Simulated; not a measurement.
# Co2La2Ge2F8C2, r2SCAN: a self-consistent calculation at fixed positions

Program: an electronic-structure code (development build), plane waves with its own PAW datasets. The cell is a stack of two films. It was generated, and needn't be a real material.

## Input

Lengths are in Å, energies in eV and positions fractional. Keys for the starting density, mixing and convergence are left out.

```yaml
crystal:
  lattice:
    - [7.337727, 0.037772, 0.059346]
    - [-0.308593, -4.561543, -0.093566]
    - [0.067608, 0.171183, 8.473264]
  atoms:
    - { symbol: Co, position: [0.538327, 0.913149, 0.138162] }
    - { symbol: Co, position: [0.535296, 0.475289, 0.345219] }
    - { symbol: La, position: [0.840588, 0.428297, 0.138871] }
    - { symbol: La, position: [0.189412, 0.923965, 0.327509] }
    - { symbol: Ge, position: [0.38818, 0.456416, 0.132735] }
    - { symbol: Ge, position: [0.695477, 0.918678, 0.350486] }
    - { symbol: F, position: [0.677149, 0.118001, 0.512475] }
    - { symbol: F, position: [0.088594, 0.679364, 0.912224] }
    - { symbol: F, position: [0.511157, 0.299954, 0.754082] }
    - { symbol: F, position: [0.265967, 0.304807, 0.852426] }
    - { symbol: C, position: [0.838581, 0.033055, 0.538075] }
    - { symbol: C, position: [0.350162, 0.372616, 0.709497] }
    - { symbol: F, position: [0.800631, 0.738057, 0.581444] }
    - { symbol: F, position: [0.903267, 0.13681, 0.704058] }
    - { symbol: F, position: [0.416036, 0.640031, 0.689776] }
    - { symbol: F, position: [0.332607, 0.22032, 0.582379] }
kpoints:
  mp_grid: { grid: [3, 4, 2], shift: [0.5, 0.0, 0.5] }
magnetization:
  spin_polarized: false
scf:
  occupations: { method: fermi_dirac, width: 0.0111 }
  lower_state_search: "off"
hamiltonian:
  pseudopotentials: { kind: paw }
  xc: r2scan
basis:
  ecutwfc: 500
```

## Result

- Free energy: -38363.9895 eV per cell, -2397.7493 eV per atom (its zero depends on the PAW datasets)
- Energy extrapolated to zero smearing: -38363.9882 eV per cell
- Valence electrons: 148
- k-points at the start of the run: 12
- Spin: not polarised

Electrons near each atom are the smooth valence density's integral over a sphere (radii in Å: Co 1.39, La 1.40, Ge 1.40, F 0.96, C 1.06). The spheres may overlap, only waves up to 11 Å⁻¹ are summed, and the values aren't ionic charges.

| Atom | Electrons |
|---|---|
| Co 1 | 16.77 |
| Co 2 | 16.91 |
| La 3 | 8.17 |
| La 4 | 8.16 |
| Ge 5 | 13.20 |
| Ge 6 | 14.67 |
| F 7 | 7.14 |
| F 8 | 6.64 |
| F 9 | 7.01 |
| F 10 | 6.82 |
| C 11 | 5.03 |
| C 12 | 6.56 |
| F 13 | 6.83 |
| F 14 | 6.70 |
| F 15 | 6.95 |
| F 16 | 6.99 |

Long-wave Fourier components of the smooth valence density, as its integral over the cell times exp(-iG·r), in electrons:

| h k l | d, Å | Re | Im |
|---|---|---|---|
| 0 0 1 | 8.467 | -12.9 | -21.8 |
| 1 0 0 | 7.318 | -43.5 | 7.86 |
| 1 0 1 | 5.573 | 18.4 | 3.15 |
| 1 0 -1 | 5.501 | -11.2 | -41.8 |
| 0 1 0 | 4.557 | -3.70 | -4.26 |
| 0 0 2 | 4.234 | -19.9 | -11.6 |
| 0 1 -1 | 4.082 | -29.5 | 6.77 |
| 1 -1 0 | 4.000 | 21.5 | 14.5 |
| 0 1 1 | 3.947 | 2.76 | 0.57 |
| 1 1 0 | 3.749 | 2.63 | 25.6 |
| 1 0 2 | 3.686 | 17.1 | 16.2 |
| 1 -1 1 | 3.678 | -11.2 | 4.89 |
| 2 0 0 | 3.659 | 7.13 | 6.71 |
| 1 0 -2 | 3.644 | 12.9 | -4.54 |

This state isn't known to be the ground state.
